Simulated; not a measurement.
# H2CdGa2, a composed functional: a self-consistent calculation at fixed positions

Program: an electronic-structure code (development build), plane waves with its own PAW datasets. The cell is a known structure type with other elements put in, then strained and with its atoms displaced. It was generated, and needn't be a real material.

## Input

Lengths are in Å, energies in eV and positions fractional. Keys for the starting density, mixing and convergence are left out.

```yaml
crystal:
  lattice:
    - [2.123828, 3.678861, 0.00026]
    - [-2.124014, 3.678968, -7.3e-05]
    - [0.000359, 0.000117, 4.595713]
  atoms:
    - { symbol: H, position: [0.335671, 0.330686, 0.123495] }
    - { symbol: H, position: [0.667444, 0.673095, 0.87173] }
    - { symbol: Cd, position: [0.996808, 0.002784, 0.002913] }
    - { symbol: Ga, position: [0.329161, 0.338579, 0.46228] }
    - { symbol: Ga, position: [0.666718, 0.673514, 0.519766] }
kpoints:
  mp_grid: { grid: [5, 5, 4], shift: [0.0, 0.0, 0.5] }
magnetization:
  spin_polarized: false
scf:
  occupations: { method: cold, width: 0.1517 }
  lower_state_search: "off"
hamiltonian:
  pseudopotentials: { kind: paw }
  xc: { exchange: rpw86, correlation: vwn5 }
basis:
  ecutwfc: 420
```

## Result

- Free energy: -16084.8343 eV per cell, -3216.9669 eV per atom (its zero depends on the PAW datasets)
- Energy extrapolated to zero smearing: -16084.8343 eV per cell
- Valence electrons: 48
- k-points at the start of the run: 50
- Spin: not polarised

Electrons near each atom are the smooth valence density's integral over a sphere (radii in Å: H 0.66, Cd 1.40, Ga 1.40). The spheres may overlap, only waves up to 11 Å⁻¹ are summed, and the values aren't ionic charges.

| Atom | Electrons |
|---|---|
| H 1 | 0.75 |
| H 2 | 0.73 |
| Cd 3 | 18.55 |
| Ga 4 | 12.34 |
| Ga 5 | 12.28 |

Long-wave Fourier components of the smooth valence density, as its integral over the cell times exp(-iG·r), in electrons:

| h k l | d, Å | Re | Im |
|---|---|---|---|
| 0 0 1 | 4.596 | -3.60 | -1.49 |
| 1 1 0 | 3.679 | 3.85 | 0.32 |
| 0 1 0 | 3.679 | 4.33 | 0.12 |
| 1 0 0 | 3.679 | 4.42 | 0.18 |
| 0 1 -1 | 2.872 | 24.9 | -1.07 |
| 1 0 1 | 2.872 | 17.4 | 0.41 |
| 1 1 1 | 2.872 | 25.2 | 0.15 |
| 1 1 -1 | 2.872 | 17.9 | -0.18 |
| 0 1 1 | 2.872 | 17.6 | -0.37 |
| 1 0 -1 | 2.872 | 24.8 | 0.01 |
| 0 0 2 | 2.298 | 25.2 | 1.23 |
| 1 2 0 | 2.124 | 25.5 | -1.10 |
| 2 1 0 | 2.124 | 25.6 | 0.02 |
| 1 -1 0 | 2.124 | 25.5 | 1.11 |

This state isn't known to be the ground state.
